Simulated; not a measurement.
# Bi4Se2TeCl4Cu2S2, a composed functional: a self-consistent calculation at fixed positions

Program: an electronic-structure code (development build), plane waves with its own PAW datasets. The cell is a stack of two films. It was generated, and needn't be a real material.

## Input

Lengths are in Å, energies in eV and positions fractional. Keys for the starting density, mixing and convergence are left out.

```yaml
crystal:
  lattice:
    - [4.089513, -0.089318, -0.07122]
    - [0.203849, -9.634603, -0.144656]
    - [-0.178153, 0.158548, 10.365336]
  atoms:
    - { symbol: Bi, position: [0.692831, 0.743789, 0.340995] }
    - { symbol: Bi, position: [0.642404, 0.332778, 0.169579] }
    - { symbol: Se, position: [0.174693, 0.112191, 0.103699] }
    - { symbol: Se, position: [0.608553, 0.840328, 0.055253] }
    - { symbol: Te, position: [0.151014, 0.544912, 0.279246] }
    - { symbol: Bi, position: [0.049357, 0.251551, 0.6679] }
    - { symbol: Bi, position: [0.606209, 0.7555, 0.738925] }
    - { symbol: Cl, position: [0.072336, 0.917795, 0.587499] }
    - { symbol: Cl, position: [0.569976, 0.452579, 0.817082] }
    - { symbol: Cl, position: [0.535218, 0.074148, 0.814074] }
    - { symbol: Cl, position: [0.124803, 0.554284, 0.605761] }
    - { symbol: Cu, position: [0.617839, 0.005971, 0.408708] }
    - { symbol: Cu, position: [0.62885, 0.521021, 0.41795] }
    - { symbol: S, position: [0.671169, 0.236458, 0.489384] }
    - { symbol: S, position: [0.093108, 0.748665, 0.921791] }
kpoints:
  mp_grid: { grid: [5, 2, 2], shift: [0.0, 0.5, 0.0] }
magnetization:
  spin_polarized: false
scf:
  occupations: { method: fermi_dirac }
  lower_state_search: "off"
hamiltonian:
  pseudopotentials: { kind: paw }
  xc:
    exchange: { pbe: { weight: 1.0, kappa: 1.08, mu: 0.242 } }
    correlation: pbe
basis:
  ecutwfc: 420
```

## Result

- Free energy: -87189.0076 eV per cell, -5812.6005 eV per atom (its zero depends on the PAW datasets)
- Energy extrapolated to zero smearing: -87188.9009 eV per cell
- Valence electrons: 186
- k-points at the start of the run: 10
- Spin: not polarised

Electrons near each atom are the smooth valence density's integral over a sphere (radii in Å: Bi 1.40, Se 1.40, Te 1.40, Cl 1.28, Cu 1.40, S 1.32). The spheres may overlap, only waves up to 11 Å⁻¹ are summed, and the values aren't ionic charges.

| Atom | Electrons |
|---|---|
| Bi 1 | 12.99 |
| Bi 2 | 12.66 |
| Se 3 | 14.69 |
| Se 4 | 14.71 |
| Te 5 | 14.31 |
| Bi 6 | 12.57 |
| Bi 7 | 12.53 |
| Cl 8 | 6.18 |
| Cl 9 | 6.14 |
| Cl 10 | 6.14 |
| Cl 11 | 6.19 |
| Cu 12 | 18.20 |
| Cu 13 | 18.72 |
| S 14 | 5.37 |
| S 15 | 5.17 |

Long-wave Fourier components of the smooth valence density, as its integral over the cell times exp(-iG·r), in electrons:

| h k l | d, Å | Re | Im |
|---|---|---|---|
| 0 0 1 | 10.357 | -22.4 | -24.6 |
| 0 1 0 | 9.625 | -1.89 | 11.3 |
| 0 1 -1 | 7.155 | 14.7 | -9.79 |
| 0 1 1 | 6.950 | 16.8 | 6.59 |
| 0 0 2 | 5.179 | -7.11 | 4.46 |
| 0 2 0 | 4.812 | 7.24 | -4.81 |
| 0 1 -2 | 4.617 | 47.4 | 14.8 |
| 0 1 2 | 4.506 | -3.89 | -11.3 |
| 0 2 -1 | 4.414 | -20.2 | 34.0 |
| 0 2 1 | 4.316 | -31.6 | -12.9 |
| 1 0 0 | 4.085 | -28.7 | 29.5 |
| 1 0 -1 | 3.845 | -7.55 | -30.2 |
| 1 1 0 | 3.819 | -20.4 | -14.1 |
| 1 0 1 | 3.757 | 14.4 | -6.95 |

This state isn't known to be the ground state.
